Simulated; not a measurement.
# Se2, PBE: a self-consistent calculation at fixed positions

Program: an electronic-structure code (development build), plane waves with its own PAW datasets. The system is an isolated atom, molecule or cluster in a periodic box.

## Input

Lengths are in Å, energies in eV and positions fractional. Keys for the starting density, mixing and convergence are left out.

```yaml
crystal:
  lattice:
    - [11.091661, 0.0, 0.0]
    - [0.0, 6.6194, 0.0]
    - [0.0, 0.0, 7.179001]
  atoms:
    - { symbol: Se, position: [0.076459, 0.020357, 0.637999] }
    - { symbol: Se, position: [0.224054, 0.965336, 0.841723] }
kpoints:
  mp_grid: { grid: [1, 1, 1], shift: [0.0, 0.0, 0.0] }
magnetization:
  spin_polarized: false
scf:
  occupations: { method: fermi_dirac }
  lower_state_search: "off"
hamiltonian:
  pseudopotentials: { kind: paw }
  xc: pbe
basis:
  ecutwfc: 420
```

## Result

- Free energy: -10936.6848 eV per cell, -5468.3424 eV per atom (its zero depends on the PAW datasets)
- Energy extrapolated to zero smearing: -10936.5465 eV per cell
- Valence electrons: 32
- k-points at the start of the run: 1
- Spin: not polarised

Electrons near each atom are the smooth valence density's integral over a sphere (radii in Å: Se 1.40). The spheres may overlap, only waves up to 11 Å⁻¹ are summed, and the values aren't ionic charges.

| Atom | Electrons |
|---|---|
| Se 1 | 14.84 |
| Se 2 | 14.84 |

Long-wave Fourier components of the smooth valence density, as its integral over the cell times exp(-iG·r), in electrons:

| h k l | d, Å | Re | Im |
|---|---|---|---|
| 1 0 0 | 11.092 | 16.2 | -22.4 |
| 0 0 1 | 7.179 | -1.51 | 23.6 |
| 0 1 0 | 6.619 | 28.6 | 1.29 |
| 1 0 1 | 6.027 | 10.0 | 8.26 |
| 1 0 -1 | 6.027 | -23.7 | -15.0 |
| 1 1 0 | 5.684 | 16.8 | -21.1 |
| 1 -1 0 | 5.684 | 12.5 | -19.0 |
| 2 0 0 | 5.546 | -5.27 | -16.0 |
| 0 1 1 | 4.866 | -2.61 | 23.9 |
| 0 1 -1 | 4.866 | -0.35 | -18.6 |
| 1 1 1 | 4.456 | 11.7 | 10.6 |
| 1 1 -1 | 4.456 | -20.2 | -14.0 |
| 1 -1 1 | 4.456 | 6.15 | 4.63 |
| 1 -1 -1 | 4.456 | -22.7 | -12.9 |

This state isn't known to be the ground state.
